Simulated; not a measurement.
# Si2Cu2Sm2, PBE with spin-orbit coupling: a self-consistent calculation at fixed positions

Program: an electronic-structure code (development build), plane waves with its own PAW datasets. The cell is a known structure type with other elements put in, at an estimated volume. It was generated, and needn't be a real material.

## Input

Lengths are in Å, energies in eV and positions fractional. Keys for the starting density, mixing and convergence are left out.

```yaml
crystal:
  lattice:
    - [4.17378975, 0.0, 0.0]
    - [0.0, 4.17378975, 0.0]
    - [0.0, 0.0, 6.67127872]
  atoms:
    - { symbol: Si, position: [0.25, 0.25, 0.175] }
    - { symbol: Si, position: [0.75, 0.75, 0.825] }
    - { symbol: Cu, position: [0.75, 0.25, 0.0], spin: 1, spin_axis: [0.0, 0.0, 1.0] }
    - { symbol: Cu, position: [0.25, 0.75, 0.0], spin: 1, spin_axis: [0.0, 0.0, 1.0] }
    - { symbol: Sm, position: [0.25, 0.25, 0.679], spin: 5, spin_axis: [0.0, 0.0, 1.0] }
    - { symbol: Sm, position: [0.75, 0.75, 0.321], spin: 5, spin_axis: [0.0, 0.0, 1.0] }
kpoints:
  mp_grid: { grid: [4, 4, 3], shift: [0.0, 0.0, 0.0] }
magnetization:
  noncollinear: true
  spin_orbit: true
scf:
  occupations: { method: fermi_dirac, width: 0.0395 }
hamiltonian:
  pseudopotentials: { kind: paw_fr }
  xc: pbe
basis:
  ecutwfc: 420
```

## Result

- Free energy: -31031.6375 eV per cell, -5171.9396 eV per atom (its zero depends on the PAW datasets)
- Energy extrapolated to zero smearing: -31031.5898 eV per cell
- Valence electrons: 78
- k-points at the start of the run: 12
- Spin: spinor wavefunctions
- Total spin moment of the cell: about (0.0, 0.0, 11.2) μB

Electrons near each atom are the smooth valence density's integral over a sphere (radii in Å: Si 1.40, Cu 1.40, Sm 1.40). The spheres may overlap, only waves up to 11 Å⁻¹ are summed, and the values aren't ionic charges. The spin moments are the program's own, under a smooth weight round each atom that overlaps its neighbours', so an atom can show some of a neighbour's spin and they needn't add up to the total.

| Atom | Electrons | Spin moment (x, y, z), μB |
|---|---|---|
| Si 1 | 3.51 | 0.00, 0.00, -0.05 |
| Si 2 | 3.51 | 0.00, 0.00, -0.05 |
| Cu 3 | 18.92 | 0.00, 0.00, -0.03 |
| Cu 4 | 18.92 | 0.00, 0.00, -0.03 |
| Sm 5 | 13.78 | 0.00, 0.00, 5.17 |
| Sm 6 | 13.78 | 0.00, 0.00, 5.17 |

Long-wave Fourier components of the smooth valence density, as the integral over the cell of the density times exp(-iG·r), in electrons:

| h k l | d, Å | Re | Im |
|---|---|---|---|
| 0 0 1 | 6.671 | 26.8 | 0.00 |
| 0 1 1 | 3.538 | 15.2 | 0.00 |
| 0 1 -1 | 3.538 | -15.2 | 0.00 |
| 1 0 1 | 3.538 | 15.2 | 0.00 |
| 1 0 -1 | 3.538 | -15.2 | 0.00 |
| 0 0 2 | 3.336 | 16.4 | 0.00 |
| 1 1 0 | 2.951 | 9.67 | 0.00 |
| 1 -1 0 | 2.951 | -9.67 | 0.00 |
| 1 1 1 | 2.699 | 33.8 | 0.00 |
| 1 1 -1 | 2.699 | 33.8 | 0.00 |
| 1 -1 1 | 2.699 | -33.8 | 0.00 |
| 1 -1 -1 | 2.699 | -33.8 | 0.00 |
| 0 1 2 | 2.606 | -12.7 | 0.00 |
| 0 1 -2 | 2.606 | 12.7 | 0.00 |

This state isn't known to be the ground state. An open f shell has many self-consistent states, and a run often ends in a higher one.
